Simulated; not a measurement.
# YB12, r2SCAN: a self-consistent calculation at fixed positions

Program: an electronic-structure code (development build), plane waves with its own PAW datasets. The cell is a known structure type with other elements put in, then strained and with its atoms displaced. It was generated, and needn't be a real material.

## Input

Lengths are in Å, energies in eV and positions fractional. Keys for the starting density, mixing and convergence are left out.

```yaml
crystal:
  lattice:
    - [0.008471, 3.707888, 3.734594]
    - [3.840834, -0.033494, 3.776559]
    - [3.772485, 3.681503, 0.034855]
  atoms:
    - { symbol: "Y", position: [0.00934, 0.981027, 0.010841] }
    - { symbol: B, position: [0.838344, 0.502235, 0.491274] }
    - { symbol: B, position: [0.818543, 0.505147, 0.170882] }
    - { symbol: B, position: [0.501548, 0.813074, 0.178702] }
    - { symbol: B, position: [0.49552, 0.826143, 0.504537] }
    - { symbol: B, position: [0.161185, 0.501777, 0.489857] }
    - { symbol: B, position: [0.506151, 0.172414, 0.486008] }
    - { symbol: B, position: [0.51496, 0.167366, 0.812072] }
    - { symbol: B, position: [0.190406, 0.519963, 0.802997] }
    - { symbol: B, position: [0.14196, 0.841912, 0.517582] }
    - { symbol: B, position: [0.487844, 0.502514, 0.847071] }
    - { symbol: B, position: [0.516453, 0.495471, 0.162403] }
    - { symbol: B, position: [0.844234, 0.175451, 0.4821] }
kpoints:
  mp_grid: { grid: [4, 4, 4], shift: [0.5, 0.5, 0.5] }
magnetization:
  spin_polarized: false
scf:
  occupations: { method: fermi_dirac }
  lower_state_search: "off"
hamiltonian:
  pseudopotentials: { kind: paw }
  xc: r2scan
basis:
  ecutwfc: 500
```

## Result

- Free energy: -5740.2654 eV per cell, -441.5589 eV per atom (its zero depends on the PAW datasets)
- Energy extrapolated to zero smearing: -5740.2412 eV per cell
- Valence electrons: 47
- k-points at the start of the run: 32
- Spin: not polarised

Electrons near each atom are the smooth valence density's integral over a sphere (radii in Å: Y 1.40, B 1.15). The spheres may overlap, only waves up to 11 Å⁻¹ are summed, and the values aren't ionic charges.

| Atom | Electrons |
|---|---|
| Y 1 | 9.01 |
| B 2 | 3.48 |
| B 3 | 3.63 |
| B 4 | 3.47 |
| B 5 | 3.43 |
| B 6 | 3.40 |
| B 7 | 3.46 |
| B 8 | 3.33 |
| B 9 | 3.56 |
| B 10 | 3.54 |
| B 11 | 3.51 |
| B 12 | 3.70 |
| B 13 | 3.60 |

Long-wave Fourier components of the smooth valence density, as the integral over the cell of the density times exp(-iG·r), in electrons:

| h k l | d, Å | Re | Im |
|---|---|---|---|
| 0 1 0 | 4.385 | 0.68 | 1.27 |
| 1 1 1 | 4.333 | 1.16 | 0.02 |
| 1 0 0 | 4.321 | 1.20 | -0.07 |
| 0 0 1 | 4.281 | 0.61 | -0.78 |
| 0 1 1 | 3.801 | 6.01 | 0.98 |
| 1 1 0 | 3.738 | 7.49 | 0.47 |
| 1 0 1 | 3.711 | 6.52 | -0.63 |
| 1 2 1 | 2.693 | 0.87 | 0.17 |
| 1 -1 0 | 2.677 | 1.33 | -0.89 |
| 1 0 -1 | 2.639 | 0.14 | 0.14 |
| 0 1 -1 | 2.636 | 1.31 | 0.80 |
| 1 1 2 | 2.635 | 1.26 | -0.63 |
| 2 1 1 | 2.631 | 1.59 | -0.32 |
| 0 2 1 | 2.307 | 6.16 | 0.56 |

This state isn't known to be the ground state.
